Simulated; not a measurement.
# La4Pb2Zn10, r2SCAN: a self-consistent calculation at fixed positions

Program: an electronic-structure code (development build), plane waves with its own PAW datasets. The cell is a known structure type with other elements put in, at an estimated volume. It was generated, and needn't be a real material.

## Input

Lengths are in Å, energies in eV and positions fractional. Keys for the starting density, mixing and convergence are left out.

```yaml
crystal:
  lattice:
    - [4.463255, 0.0, 0.0]
    - [2.231627, -8.318184, 0.0]
    - [0.0, 0.0, -9.126583]
  atoms:
    - { symbol: La, position: [0.79623, 0.40754, 0.75] }
    - { symbol: La, position: [0.20377, 0.59246, 0.25] }
    - { symbol: La, position: [0.0, 0.0, 0.0] }
    - { symbol: La, position: [0.0, 0.0, 0.5] }
    - { symbol: Pb, position: [0.44645, 0.1071, 0.75] }
    - { symbol: Pb, position: [0.55355, 0.8929, 0.25] }
    - { symbol: Zn, position: [0.18524, 0.62952, 0.89111] }
    - { symbol: Zn, position: [0.81476, 0.37048, 0.39111] }
    - { symbol: Zn, position: [0.81476, 0.37048, 0.10889] }
    - { symbol: Zn, position: [0.18524, 0.62952, 0.60889] }
    - { symbol: Zn, position: [0.34238, 0.31524, 0.98427] }
    - { symbol: Zn, position: [0.65762, 0.68476, 0.48427] }
    - { symbol: Zn, position: [0.65762, 0.68476, 0.01573] }
    - { symbol: Zn, position: [0.34238, 0.31524, 0.51573] }
    - { symbol: Zn, position: [0.60771, 0.78458, 0.75] }
    - { symbol: Zn, position: [0.39229, 0.21542, 0.25] }
kpoints:
  mp_grid: { grid: [4, 2, 2], shift: [0.5, 0.0, 0.0] }
magnetization:
  spin_polarized: false
scf:
  occupations: { method: methfessel_paxton, width: 0.172 }
  lower_state_search: "off"
hamiltonian:
  pseudopotentials: { kind: paw }
  xc: r2scan
basis:
  ecutwfc: 500
```

## Result

- Free energy: -82164.4490 eV per cell, -5135.2781 eV per atom (its zero depends on the PAW datasets)
- Energy extrapolated to zero smearing: -82164.4430 eV per cell
- Valence electrons: 192
- k-points at the start of the run: 8
- Spin: not polarised

Electrons near each atom are the smooth valence density's integral over a sphere (radii in Å: La 1.40, Pb 1.40, Zn 1.40). The spheres may overlap, only waves up to 11 Å⁻¹ are summed, and the values aren't ionic charges.

| Atom | Electrons |
|---|---|
| La 1 | 8.27 |
| La 2 | 8.27 |
| La 3 | 8.16 |
| La 4 | 8.16 |
| Pb 5 | 12.34 |
| Pb 6 | 12.34 |
| Zn 7 | 11.39 |
| Zn 8 | 11.39 |
| Zn 9 | 11.39 |
| Zn 10 | 11.39 |
| Zn 11 | 11.41 |
| Zn 12 | 11.41 |
| Zn 13 | 11.41 |
| Zn 14 | 11.41 |
| Zn 15 | 11.27 |
| Zn 16 | 11.27 |

Long-wave Fourier components of the smooth valence density, as its integral over the cell times exp(-iG·r), in electrons:

| h k l | d, Å | Re | Im |
|---|---|---|---|
| 0 1 0 | 8.318 | -21.5 | 0.00 |
| 0 1 1 | 6.148 | -13.3 | 0.00 |
| 0 1 -1 | 6.148 | 13.3 | 0.00 |
| 0 0 2 | 4.563 | 6.59 | 0.00 |
| 1 1 0 | 4.311 | -24.2 | 0.00 |
| 1 0 0 | 4.311 | -24.2 | 0.00 |
| 0 2 0 | 4.159 | -25.2 | 0.00 |
| 0 1 2 | 4.001 | -18.1 | 0.00 |
| 0 1 -2 | 4.001 | -18.1 | 0.00 |
| 1 1 1 | 3.898 | -8.70 | 0.00 |
| 1 1 -1 | 3.898 | 8.70 | 0.00 |
| 1 0 1 | 3.898 | 8.70 | 0.00 |
| 1 0 -1 | 3.898 | -8.70 | 0.00 |
| 0 2 1 | 3.785 | 21.3 | 0.00 |

This state isn't known to be the ground state.
